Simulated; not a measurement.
# YTi5, HSE06: a self-consistent calculation at fixed positions

Program: an electronic-structure code (development build), plane waves with its own PAW datasets. The cell is a known structure type with other elements put in, at an estimated volume. It was generated, and needn't be a real material.

## Input

Lengths are in Å, energies in eV and positions fractional. Keys for the starting density, mixing and convergence are left out.

```yaml
crystal:
  lattice:
    - [2.668853, 4.622585, 0.0]
    - [-2.668853, 4.622585, 0.0]
    - [0.0, 0.0, 4.323888]
  atoms:
    - { symbol: "Y", position: [0.0, 0.0, 0.0] }
    - { symbol: Ti, position: [0.5, 0.5, 0.5], spin: 1.0 }
    - { symbol: Ti, position: [0.5, 0.0, 0.5], spin: -1.0 }
    - { symbol: Ti, position: [0.0, 0.5, 0.5], spin: 1.0 }
    - { symbol: Ti, position: [0.3333, 0.3334, 0.0], spin: -1.0 }
    - { symbol: Ti, position: [0.6666, 0.6667, 0.0], spin: 1.0 }
kpoints:
  mp_grid: { grid: [4, 4, 4], shift: [0, 0, 0] }
magnetization:
  spin_polarized: true
scf:
  occupations: { method: fermi_dirac, width: 0.0142 }
hamiltonian:
  pseudopotentials: { kind: paw }
  xc: hse06
basis:
  ecutwfc: 420
```

## Result

- Free energy: -16343.1899 eV per cell, -2723.8650 eV per atom (its zero depends on the PAW datasets)
- Energy extrapolated to zero smearing: -16343.1895 eV per cell
- Valence electrons: 71
- k-points at the start of the run: 30
- Spin: collinear
- Total spin moment of the cell: about 3.3 μB

Electrons near each atom are the smooth valence density's integral over a sphere (radii in Å: Y 1.40, Ti 1.40). The spheres may overlap, only waves up to 11 Å⁻¹ are summed, and the values aren't ionic charges. The spin moments are the program's own, from other spheres that don't overlap.

| Atom | Electrons | Spin moment, μB |
|---|---|---|
| Y 1 | 8.94 | 0.06 |
| Ti 2 | 11.21 | 0.62 |
| Ti 3 | 11.21 | 0.62 |
| Ti 4 | 11.21 | 0.62 |
| Ti 5 | 11.18 | -0.27 |
| Ti 6 | 11.18 | 0.61 |

Long-wave Fourier components of the smooth valence density, as its integral over the cell times exp(-iG·r), in electrons:

| h k l | d, Å | Re | Im |
|---|---|---|---|
| 1 0 0 | 4.623 | -11.3 | -0.04 |
| 0 1 0 | 4.623 | -11.3 | -0.04 |
| 1 1 0 | 4.623 | -11.3 | 0.04 |
| 0 0 1 | 4.324 | -1.72 | 0.00 |
| 1 0 1 | 3.158 | 5.61 | 0.00 |
| 1 0 -1 | 3.158 | 5.61 | 0.00 |
| 0 1 1 | 3.158 | 5.61 | 0.00 |
| 0 1 -1 | 3.158 | 5.61 | 0.00 |
| 1 1 1 | 3.158 | 5.62 | 0.00 |
| 1 1 -1 | 3.158 | 5.62 | 0.00 |
| 1 -1 0 | 2.669 | 11.1 | 0.01 |
| 2 1 0 | 2.669 | 11.1 | 0.00 |
| 1 2 0 | 2.669 | 11.1 | 0.00 |
| 2 0 0 | 2.311 | 15.0 | -0.15 |

This state isn't known to be the ground state.
